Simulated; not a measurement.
# Ag2Tb2, r2SCAN: a self-consistent calculation at fixed positions

Program: an electronic-structure code (development build), plane waves with its own PAW datasets. The cell matches entry 1509553 of the Crystallography Open Database, at 1.028 times its volume per atom.

## Input

Lengths are in Å, energies in eV and positions fractional. Keys for the starting density, mixing and convergence are left out.

```yaml
crystal:
  lattice:
    - [3.65311271, 0.0, 3.65311271]
    - [0.0, 3.65311271, 0.0]
    - [3.65311271, 0.0, -3.65311271]
  atoms:
    - { symbol: Ag, position: [0.0, 0.0, 0.0] }
    - { symbol: Ag, position: [0.5, 0.0, 0.5] }
    - { symbol: Tb, position: [0.0, 0.5, 0.5], spin: 6.0 }
    - { symbol: Tb, position: [0.5, 0.5, 0.0], spin: -6.0 }
kpoints:
  mp_grid: { grid: [4, 5, 4], shift: [0.5, 0.5, 0.5] }
magnetization:
  spin_polarized: true
scf:
  occupations: { method: fermi_dirac }
hamiltonian:
  pseudopotentials: { kind: paw }
  xc: r2scan
basis:
  ecutwfc: 500
```

## Result

- Free energy: -35122.9675 eV per cell, -8780.7419 eV per atom (its zero depends on the PAW datasets)
- Energy extrapolated to zero smearing: -35122.8932 eV per cell
- Valence electrons: 76
- k-points at the start of the run: 40 (the crystal's symmetry wasn't imposed)
- Spin: collinear
- Total spin moment of the cell: about 0.0 μB

Electrons near each atom are the smooth valence density's integral over a sphere (radii in Å: Ag 1.40, Tb 1.40). The spheres may overlap, only waves up to 11 Å⁻¹ are summed, and the values aren't ionic charges. The spin moments are the program's own, from other spheres that don't overlap.

| Atom | Electrons | Spin moment, μB |
|---|---|---|
| Ag 1 | 18.16 | 0.00 |
| Ag 2 | 18.16 | 0.00 |
| Tb 3 | 16.65 | 6.07 |
| Tb 4 | 16.65 | -6.07 |

Long-wave Fourier components of the smooth valence density, as its integral over the cell times exp(-iG·r), in electrons:

| h k l | d, Å | Re | Im |
|---|---|---|---|
| 0 1 0 | 3.653 | 2.49 | 0.00 |
| 1 0 1 | 3.653 | 2.44 | 0.00 |
| 1 0 -1 | 3.653 | 2.44 | 0.00 |
| 1 1 1 | 2.583 | 42.5 | 0.00 |
| 1 1 -1 | 2.583 | 42.5 | 0.00 |
| 1 -1 1 | 2.583 | 42.5 | 0.00 |
| 1 -1 -1 | 2.583 | 42.5 | 0.00 |
| 2 0 0 | 2.583 | 42.5 | 0.00 |
| 0 0 2 | 2.583 | 42.5 | 0.00 |
| 0 1 2 | 2.109 | 1.21 | 0.00 |
| 0 1 -2 | 2.109 | 1.19 | 0.00 |
| 2 1 0 | 2.109 | 1.21 | 0.00 |
| 2 -1 0 | 2.109 | 1.21 | 0.00 |
| 0 2 0 | 1.827 | 27.9 | 0.00 |

This state isn't known to be the ground state. An open f shell has many self-consistent states, and a run often ends in a higher one.
